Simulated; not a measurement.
# Co2CaP2, a composed functional: a self-consistent calculation at fixed positions

Program: an electronic-structure code (development build), plane waves with its own PAW datasets. The cell is a known structure type with other elements put in, then strained and with its atoms displaced. It was generated, and needn't be a real material.

## Input

Lengths are in Å, energies in eV and positions fractional. Keys for the starting density, mixing and convergence are left out.

```yaml
crystal:
  lattice:
    - [1.999618, 3.396566, 0.008858]
    - [-1.885338, 3.330586, -0.024061]
    - [0.054116, -0.014429, 6.462978]
  atoms:
    - { symbol: Co, position: [0.33756, 0.346761, 0.660873], spin: 3.0 }
    - { symbol: Co, position: [0.706711, 0.646701, 0.388085], spin: 3.0 }
    - { symbol: Ca, position: [0.968273, 0.047462, 0.008689], spin: 0.0 }
    - { symbol: P, position: [0.325109, 0.305867, 0.226185], spin: 0.0 }
    - { symbol: P, position: [0.694039, 0.639489, 0.7759], spin: 0.0 }
kpoints:
  mp_grid: { grid: [5, 5, 3], shift: [0, 0, 0] }
magnetization:
  spin_polarized: true
scf:
  occupations: { method: fermi_dirac }
hamiltonian:
  pseudopotentials: { kind: paw }
  xc:
    exchange: pbe
    correlation: pbe
    exx: { coeff: 0.306, omega: 0.147 }
basis:
  ecutwfc: 420
```

## Result

- Free energy: -13580.6312 eV per cell, -2716.1262 eV per atom (its zero depends on the PAW datasets)
- Energy extrapolated to zero smearing: -13580.6306 eV per cell
- Valence electrons: 54
- k-points at the start of the run: 38
- Spin: collinear
- Total spin moment of the cell: about 0.0 μB

Electrons near each atom are the smooth valence density's integral over a sphere (radii in Å: Co 1.39, Ca 1.40, P 1.39). The spheres may overlap, only waves up to 11 Å⁻¹ are summed, and the values aren't ionic charges. The spin moments are the program's own, from other spheres that don't overlap.

| Atom | Electrons | Spin moment, μB |
|---|---|---|
| Co 1 | 16.36 | -2.49 |
| Co 2 | 16.25 | 2.51 |
| Ca 3 | 8.83 | 0.00 |
| P 4 | 4.80 | 0.03 |
| P 5 | 4.95 | -0.04 |

Long-wave Fourier components of the smooth valence density, as its integral over the cell times exp(-iG·r), in electrons:

| h k l | d, Å | Re | Im |
|---|---|---|---|
| 0 0 1 | 6.462 | -10.5 | 2.64 |
| 1 0 0 | 3.413 | -6.26 | 2.84 |
| 1 1 0 | 3.362 | -9.83 | 0.64 |
| 0 1 0 | 3.314 | -11.8 | -2.52 |
| 0 0 2 | 3.231 | -1.74 | 0.53 |
| 1 0 1 | 3.034 | 24.8 | -5.85 |
| 1 0 -1 | 3.003 | -2.14 | 1.10 |
| 1 1 -1 | 2.989 | 26.8 | 0.24 |
| 1 1 1 | 2.977 | 0.41 | 1.55 |
| 0 1 -1 | 2.969 | 2.65 | -1.82 |
| 0 1 1 | 2.929 | 26.3 | -5.75 |
| 1 0 2 | 2.361 | -12.0 | 8.38 |
| 1 1 -2 | 2.335 | -11.6 | -3.04 |
| 0 1 -2 | 2.333 | 23.5 | 5.58 |

This state isn't known to be the ground state.
